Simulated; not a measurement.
# TlS2Na, PBEsol: a self-consistent calculation at fixed positions

Program: an electronic-structure code (development build), plane waves with its own PAW datasets. The cell is a known structure type with other elements put in, at an estimated volume. It was generated, and needn't be a real material.

## Input

Lengths are in Å, energies in eV and positions fractional. Keys for the starting density, mixing and convergence are left out.

```yaml
crystal:
  lattice:
    - [1.811802, 3.138132, 0.0]
    - [-1.811802, 3.138132, 0.0]
    - [0.0, -2.092084, 7.587984]
  atoms:
    - { symbol: Tl, position: [0.0, 0.0, 0.0], spin: 0.25 }
    - { symbol: S, position: [0.61, 0.61, 0.83], spin: 0.25 }
    - { symbol: Na, position: [0.83, 0.83, 0.49], spin: 0.25 }
    - { symbol: S, position: [0.4, 0.4, 0.2], spin: 0.25 }
kpoints:
  mp_grid: { grid: [6, 6, 3], shift: [0.0, 0.0, 0.0] }
magnetization:
  spin_polarized: true
scf:
  occupations: { method: fermi_dirac, width: 0.0274 }
hamiltonian:
  pseudopotentials: { kind: paw }
  xc: pbesol
basis:
  ecutwfc: 420
total_charge: -1.0
```

## Result

- Free energy: -14533.7805 eV per cell, -3633.4451 eV per atom (its zero depends on the PAW datasets)
- Energy extrapolated to zero smearing: -14533.7787 eV per cell
- Valence electrons: 35
- k-points at the start of the run: 34
- Spin: collinear, with every site's spin moment under 0.01 μB

Electrons near each atom are the smooth valence density's integral over a sphere (radii in Å: Tl 1.40, S 1.32, Na 1.40). The spheres may overlap, only waves up to 11 Å⁻¹ are summed, and the values aren't ionic charges.

| Atom | Electrons |
|---|---|
| Tl 1 | 11.76 |
| S 2 | 5.60 |
| Na 3 | 8.29 |
| S 4 | 5.49 |

Long-wave Fourier components of the smooth valence density, as its integral over the cell times exp(-iG·r), in electrons:

| h k l | d, Å | Re | Im |
|---|---|---|---|
| 0 0 1 | 7.588 | 7.43 | -0.96 |
| 0 0 2 | 3.794 | 10.6 | 1.85 |
| 1 0 0 | 3.109 | 5.91 | 6.02 |
| 0 1 0 | 3.109 | 5.91 | 6.02 |
| 1 1 -1 | 3.109 | 5.91 | -6.02 |
| 1 0 -1 | 3.025 | 4.75 | -5.52 |
| 1 1 0 | 3.025 | 4.75 | 5.52 |
| 0 1 -1 | 3.025 | 4.75 | -5.52 |
| 1 0 1 | 2.748 | -0.34 | -5.29 |
| 1 1 -2 | 2.748 | -0.35 | 5.29 |
| 0 1 1 | 2.748 | -0.34 | -5.29 |
| 1 0 -2 | 2.584 | 13.3 | 5.64 |
| 1 1 1 | 2.584 | 13.3 | -5.64 |
| 0 1 -2 | 2.584 | 13.3 | 5.64 |

This state isn't known to be the ground state.
